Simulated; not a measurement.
# Ge2Cd2Sn4, PBE with spin-orbit coupling: a self-consistent calculation at fixed positions

Program: an electronic-structure code (development build), plane waves with its own PAW datasets. The cell is a known structure type with other elements put in, at an estimated volume. It was generated, and needn't be a real material.

## Input

Lengths are in Å, energies in eV and positions fractional. Keys for the starting density, mixing and convergence are left out.

```yaml
crystal:
  lattice:
    - [0.0, 6.120645, 0.0]
    - [6.120645, 0.0, 0.0]
    - [3.060323, 3.060323, -5.741438]
  atoms:
    - { symbol: Ge, position: [0.5, 0.5, 0.0] }
    - { symbol: Ge, position: [0.25, 0.75, 0.5] }
    - { symbol: Cd, position: [0.0, 0.0, 0.0] }
    - { symbol: Cd, position: [0.75, 0.25, 0.5] }
    - { symbol: Sn, position: [0.375, 0.4089, 0.75] }
    - { symbol: Sn, position: [0.5911, 0.125, 0.25] }
    - { symbol: Sn, position: [0.875, 0.8411, 0.75] }
    - { symbol: Sn, position: [0.1589, 0.625, 0.25] }
kpoints:
  mp_grid: { grid: [4, 4, 3], shift: [0.0, 0.0, 0.5] }
magnetization:
  noncollinear: true
  spin_orbit: true
scf:
  occupations: { method: fermi_dirac }
hamiltonian:
  pseudopotentials: { kind: paw_fr }
  xc: pbe
basis:
  ecutwfc: 420
```

## Result

- Free energy: -49206.7717 eV per cell, -6150.8465 eV per atom (its zero depends on the PAW datasets)
- Energy extrapolated to zero smearing: -49206.7153 eV per cell
- Valence electrons: 124
- k-points at the start of the run: 17
- Spin: spinor wavefunctions, with every site's spin moment under 0.01 μB

Electrons near each atom are the smooth valence density's integral over a sphere (radii in Å: Ge 1.40, Cd 1.40, Sn 1.40). The spheres may overlap, only waves up to 11 Å⁻¹ are summed, and the values aren't ionic charges.

| Atom | Electrons |
|---|---|
| Ge 1 | 13.32 |
| Ge 2 | 13.32 |
| Cd 3 | 18.91 |
| Cd 4 | 18.91 |
| Sn 5 | 12.46 |
| Sn 6 | 12.46 |
| Sn 7 | 12.46 |
| Sn 8 | 12.46 |

Long-wave Fourier components of the smooth valence density, as its integral over the cell times exp(-iG·r), in electrons:

| h k l | d, Å | Re | Im |
|---|---|---|---|
| 0 1 0 | 5.401 | 1.76 | -1.76 |
| 0 1 1 | 5.401 | 1.76 | 1.76 |
| 1 0 0 | 5.401 | 1.76 | 1.76 |
| 1 0 1 | 5.401 | 1.76 | -1.76 |
| 1 1 0 | 3.456 | 50.2 | 35.6 |
| 1 1 2 | 3.456 | 50.2 | -35.6 |
| 1 -1 1 | 3.456 | 50.2 | 35.6 |
| 1 -1 -1 | 3.456 | 50.2 | -35.6 |
| 0 1 2 | 3.245 | 6.58 | -6.58 |
| 1 0 2 | 3.245 | 6.58 | 6.58 |
| 0 1 -1 | 3.245 | 6.58 | 6.58 |
| 1 0 -1 | 3.245 | 6.58 | -6.58 |
| 0 2 1 | 3.060 | 15.1 | 0.00 |
| 2 0 1 | 3.060 | 15.1 | 0.00 |

This state isn't known to be the ground state.
